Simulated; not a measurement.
# Au2F11Ca, PBE: a self-consistent calculation at fixed positions

Program: an electronic-structure code (development build), plane waves with its own PAW datasets. The cell is a crystal's, with a point defect. It was generated, and needn't be a real material.

## Input

Lengths are in Å, energies in eV and positions fractional. Keys for the starting density, mixing and convergence are left out.

```yaml
crystal:
  lattice:
    - [4.998572, -0.057389, -0.049603]
    - [-0.057389, 4.996542, -0.017278]
    - [-0.083295, -0.029014, 8.484784]
  atoms:
    - { symbol: Au, position: [0.993875, 0.466616, 0.292951] }
    - { symbol: Au, position: [0.502804, 0.002756, 0.741619] }
    - { symbol: F, position: [0.235838, 0.749116, 0.274167] }
    - { symbol: F, position: [0.754614, 0.21936, 0.291205] }
    - { symbol: F, position: [0.206318, 0.247474, 0.724614] }
    - { symbol: F, position: [0.002219, 0.488072, 0.050453] }
    - { symbol: F, position: [0.543569, 0.991763, 0.951365] }
    - { symbol: F, position: [0.002262, 0.455755, 0.482332] }
    - { symbol: F, position: [0.473208, 0.007844, 0.494717] }
    - { symbol: Ca, position: [0.00213, 0.976269, 0.999285] }
    - { symbol: F, position: [0.263653, 0.237784, 0.291543] }
    - { symbol: F, position: [0.251562, 0.728683, 0.716139] }
    - { symbol: F, position: [0.737502, 0.786991, 0.277354] }
    - { symbol: F, position: [0.754976, 0.248489, 0.729358] }
kpoints:
  mp_grid: { grid: [4, 4, 2], shift: [0.5, 0.0, 0.5] }
magnetization:
  spin_polarized: false
scf:
  occupations: { method: cold, width: 0.0999 }
  lower_state_search: "off"
hamiltonian:
  pseudopotentials: { kind: paw }
  xc: pbe
basis:
  ecutwfc: 420
```

## Result

- Free energy: -36990.0552 eV per cell, -2642.1468 eV per atom (its zero depends on the PAW datasets)
- Energy extrapolated to zero smearing: -36990.0555 eV per cell
- Valence electrons: 125
- k-points at the start of the run: 16
- Spin: not polarised

Electrons near each atom are the smooth valence density's integral over a sphere (radii in Å: Au 1.40, F 0.96, Ca 1.40). The spheres may overlap, only waves up to 11 Å⁻¹ are summed, and the values aren't ionic charges.

| Atom | Electrons |
|---|---|
| Au 1 | 20.28 |
| Au 2 | 19.14 |
| F 3 | 6.75 |
| F 4 | 6.90 |
| F 5 | 6.64 |
| F 6 | 6.69 |
| F 7 | 6.83 |
| F 8 | 7.03 |
| F 9 | 6.56 |
| Ca 10 | 8.20 |
| F 11 | 6.76 |
| F 12 | 6.73 |
| F 13 | 6.61 |
| F 14 | 6.82 |

Long-wave Fourier components of the smooth valence density, as its integral over the cell times exp(-iG·r), in electrons:

| h k l | d, Å | Re | Im |
|---|---|---|---|
| 0 0 1 | 8.483 | -6.65 | -6.89 |
| 1 0 0 | 4.997 | 9.19 | -4.98 |
| 0 1 0 | 4.995 | 10.5 | -10.9 |
| 1 0 -1 | 4.343 | -1.65 | 34.2 |
| 0 1 -1 | 4.318 | 5.35 | -23.2 |
| 0 1 1 | 4.291 | 12.5 | 33.8 |
| 1 0 1 | 4.269 | 9.57 | -26.4 |
| 0 0 2 | 4.242 | -37.3 | 11.4 |
| 1 -1 0 | 3.574 | -48.4 | 8.31 |
| 1 1 0 | 3.493 | -35.7 | -1.72 |
| 1 -1 -1 | 3.305 | 10.2 | 4.91 |
| 1 -1 1 | 3.283 | 11.7 | -5.67 |
| 1 0 -2 | 3.266 | 10.2 | 3.17 |
| 1 1 -1 | 3.252 | 9.51 | -1.51 |

This state isn't known to be the ground state.
